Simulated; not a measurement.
# TlS2Cr, HSE06: a self-consistent calculation at fixed positions

Program: an electronic-structure code (development build), plane waves with its own PAW datasets. The cell is strained, with displaced atoms. It was generated, and needn't be a real material.

## Input

Lengths are in Å, energies in eV and positions fractional. Keys for the starting density, mixing and convergence are left out.

```yaml
crystal:
  lattice:
    - [3.610248, 0.031818, 0.028817]
    - [-1.777569, 3.046673, -0.003038]
    - [-1.736426, 1.032064, 7.401792]
  atoms:
    - { symbol: Tl, position: [0.180913, 0.825664, 0.506278], spin: 0.0 }
    - { symbol: S, position: [0.385714, 0.604081, 0.173019], spin: 0.0 }
    - { symbol: Cr, position: [0.029794, 0.973888, 0.008398], spin: 3.0 }
    - { symbol: S, position: [0.600328, 0.385751, 0.83004], spin: 0.0 }
kpoints:
  mp_grid: { grid: [6, 6, 3], shift: [0, 0, 0] }
magnetization:
  spin_polarized: true
scf:
  occupations: { method: fermi_dirac }
hamiltonian:
  pseudopotentials: { kind: paw }
  xc: hse06
basis:
  ecutwfc: 420
```

## Result

- Free energy: -16632.3992 eV per cell, -4158.0998 eV per atom (its zero depends on the PAW datasets)
- Energy extrapolated to zero smearing: -16632.3986 eV per cell
- Valence electrons: 39
- k-points at the start of the run: 56
- Spin: collinear
- Total spin moment of the cell: about 3.0 μB

Electrons near each atom are the smooth valence density's integral over a sphere (radii in Å: Tl 1.40, S 1.32, Cr 1.40). The spheres may overlap, only waves up to 11 Å⁻¹ are summed, and the values aren't ionic charges. The spin moments are the program's own, from other spheres that don't overlap.

| Atom | Electrons | Spin moment, μB |
|---|---|---|
| Tl 1 | 11.16 | 0.00 |
| S 2 | 5.46 | -0.08 |
| Cr 3 | 13.37 | 2.76 |
| S 4 | 5.42 | -0.07 |

Long-wave Fourier components of the smooth valence density, as its integral over the cell times exp(-iG·r), in electrons:

| h k l | d, Å | Re | Im |
|---|---|---|---|
| 0 0 1 | 7.412 | 6.46 | -0.27 |
| 0 0 2 | 3.706 | 14.7 | -1.67 |
| 1 0 0 | 3.111 | 7.96 | -8.52 |
| 1 -1 -1 | 3.052 | 8.90 | 2.88 |
| 0 1 0 | 3.031 | 8.24 | 7.65 |
| 1 0 -1 | 3.003 | 7.04 | 5.00 |
| 1 -1 0 | 2.981 | 5.60 | -8.62 |
| 0 1 1 | 2.958 | 6.82 | -4.91 |
| 1 0 1 | 2.751 | 1.95 | 3.56 |
| 1 -1 -2 | 2.687 | 1.04 | -7.40 |
| 0 1 -1 | 2.674 | 1.93 | -3.82 |
| 1 -1 1 | 2.547 | 14.8 | 1.12 |
| 1 0 -2 | 2.541 | 14.5 | -5.44 |
| 0 1 2 | 2.530 | 14.7 | 5.36 |

This state isn't known to be the ground state. A hybrid can settle in a wrong state on a partly filled d or f shell, so these values are doubtful.
